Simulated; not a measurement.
# CdNV3, a composed functional: a self-consistent calculation at fixed positions

Program: an electronic-structure code (development build), plane waves with its own PAW datasets. The cell is a known structure type with other elements put in, at an estimated volume. It was generated, and needn't be a real material.

## Input

Lengths are in Å, energies in eV and positions fractional. Keys for the starting density, mixing and convergence are left out.

```yaml
crystal:
  lattice:
    - [4.16174488, 0.0, 0.0]
    - [0.0, 4.16174488, 0.0]
    - [0.0, 0.0, 4.16174488]
  atoms:
    - { symbol: Cd, position: [0.0, 0.0, 0.0] }
    - { symbol: "N", position: [0.5, 0.5, 0.5] }
    - { symbol: V, position: [0.0, 0.5, 0.5] }
    - { symbol: V, position: [0.5, 0.0, 0.5] }
    - { symbol: V, position: [0.5, 0.5, 0.0] }
kpoints:
  mp_grid: { grid: [4, 4, 4], shift: [0.0, 0.0, 0.0] }
magnetization:
  spin_polarized: false
scf:
  occupations: { method: fermi_dirac }
  lower_state_search: "off"
hamiltonian:
  pseudopotentials: { kind: paw }
  xc:
    exchange: { pbe: { weight: 1.0, kappa: 1.205, mu: 0.2642 } }
    correlation: pbe
basis:
  ecutwfc: 420
```

## Result

- Free energy: -17476.6231 eV per cell, -3495.3246 eV per atom (its zero depends on the PAW datasets)
- Energy extrapolated to zero smearing: -17476.4957 eV per cell
- Valence electrons: 64
- k-points at the start of the run: 10
- Spin: not polarised

Electrons near each atom are the smooth valence density's integral over a sphere (radii in Å: Cd 1.40, N 1.02, V 1.40). The spheres may overlap, only waves up to 11 Å⁻¹ are summed, and the values aren't ionic charges.

| Atom | Electrons |
|---|---|
| Cd 1 | 18.96 |
| N 2 | 5.02 |
| V 3 | 12.24 |
| V 4 | 12.24 |
| V 5 | 12.24 |

Long-wave Fourier components of the smooth valence density, as its integral over the cell times exp(-iG·r), in electrons:

| h k l | d, Å | Re | Im |
|---|---|---|---|
| 0 0 1 | 4.162 | 1.92 | 0.00 |
| 0 1 0 | 4.162 | 1.92 | 0.00 |
| 1 0 0 | 4.162 | 1.92 | 0.00 |
| 0 1 1 | 2.943 | 8.37 | 0.00 |
| 0 1 -1 | 2.943 | 8.37 | 0.00 |
| 1 0 1 | 2.943 | 8.37 | 0.00 |
| 1 0 -1 | 2.943 | 8.37 | 0.00 |
| 1 1 0 | 2.943 | 8.37 | 0.00 |
| 1 -1 0 | 2.943 | 8.37 | 0.00 |
| 1 1 1 | 2.403 | 29.1 | 0.00 |
| 1 1 -1 | 2.403 | 29.1 | 0.00 |
| 1 -1 1 | 2.403 | 29.1 | 0.00 |
| 1 -1 -1 | 2.403 | 29.1 | 0.00 |
| 0 0 2 | 2.081 | 29.8 | 0.00 |

This state isn't known to be the ground state.
